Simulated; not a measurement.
# C2Ba2Co2, B3LYP5: a self-consistent calculation at fixed positions

Program: an electronic-structure code (development build), plane waves with its own PAW datasets. The cell is a known structure type with other elements put in, at an estimated volume. It was generated, and needn't be a real material.

## Input

Lengths are in Å, energies in eV and positions fractional. Keys for the starting density, mixing and convergence are left out.

```yaml
crystal:
  lattice:
    - [4.339295, 0.0, 0.0]
    - [0.0, 4.339295, 0.0]
    - [0.0, 0.0, 7.407865]
  atoms:
    - { symbol: C, position: [0.0, 0.0, 0.0], spin: 0.0 }
    - { symbol: C, position: [0.5, 0.5, 0.0], spin: 0.0 }
    - { symbol: Ba, position: [0.5, 0.0, 0.661], spin: 0.0 }
    - { symbol: Ba, position: [0.0, 0.5, 0.339], spin: 0.0 }
    - { symbol: Co, position: [0.5, 0.0, 0.206], spin: 3.0 }
    - { symbol: Co, position: [0.0, 0.5, 0.794], spin: 3.0 }
kpoints:
  mp_grid: { grid: [4, 4, 3], shift: [0, 0, 0] }
magnetization:
  spin_polarized: true
scf:
  occupations: { method: gaussian, width: 0.0824 }
hamiltonian:
  pseudopotentials: { kind: paw }
  xc: b3lyp5
basis:
  ecutwfc: 420
```

## Result

- Free energy: -22669.3185 eV per cell, -3778.2197 eV per atom (its zero depends on the PAW datasets)
- Energy extrapolated to zero smearing: -22669.3184 eV per cell
- Valence electrons: 62
- k-points at the start of the run: 12
- Spin: collinear
- Total spin moment of the cell: about 4.6 μB

Electrons near each atom are the smooth valence density's integral over a sphere (radii in Å: C 1.06, Ba 1.40, Co 1.39). The spheres may overlap, only waves up to 11 Å⁻¹ are summed, and the values aren't ionic charges. The spin moments are the program's own, from other spheres that don't overlap.

| Atom | Electrons | Spin moment, μB |
|---|---|---|
| C 1 | 3.13 | -0.90 |
| C 2 | 3.14 | 0.94 |
| Ba 3 | 7.40 | 0.04 |
| Ba 4 | 7.40 | 0.04 |
| Co 5 | 16.09 | 2.02 |
| Co 6 | 16.09 | 2.02 |

Long-wave Fourier components of the smooth valence density, as its integral over the cell times exp(-iG·r), in electrons:

| h k l | d, Å | Re | Im |
|---|---|---|---|
| 0 0 1 | 7.408 | 7.71 | 0.00 |
| 0 1 0 | 4.339 | -0.08 | 0.00 |
| 1 0 0 | 4.339 | -0.08 | 0.00 |
| 0 1 1 | 3.744 | 0.01 | -18.6 |
| 0 1 -1 | 3.744 | 0.01 | 18.6 |
| 1 0 1 | 3.744 | 0.01 | 18.6 |
| 1 0 -1 | 3.744 | 0.01 | -18.6 |
| 0 0 2 | 3.704 | -22.3 | 0.00 |
| 1 1 0 | 3.068 | -27.9 | 0.00 |
| 1 -1 0 | 3.068 | -27.9 | 0.00 |
| 1 1 1 | 2.835 | 1.09 | 0.00 |
| 1 1 -1 | 2.835 | 1.09 | 0.00 |
| 1 -1 1 | 2.835 | 1.09 | 0.00 |
| 1 -1 -1 | 2.835 | 1.09 | 0.00 |

This state isn't known to be the ground state.
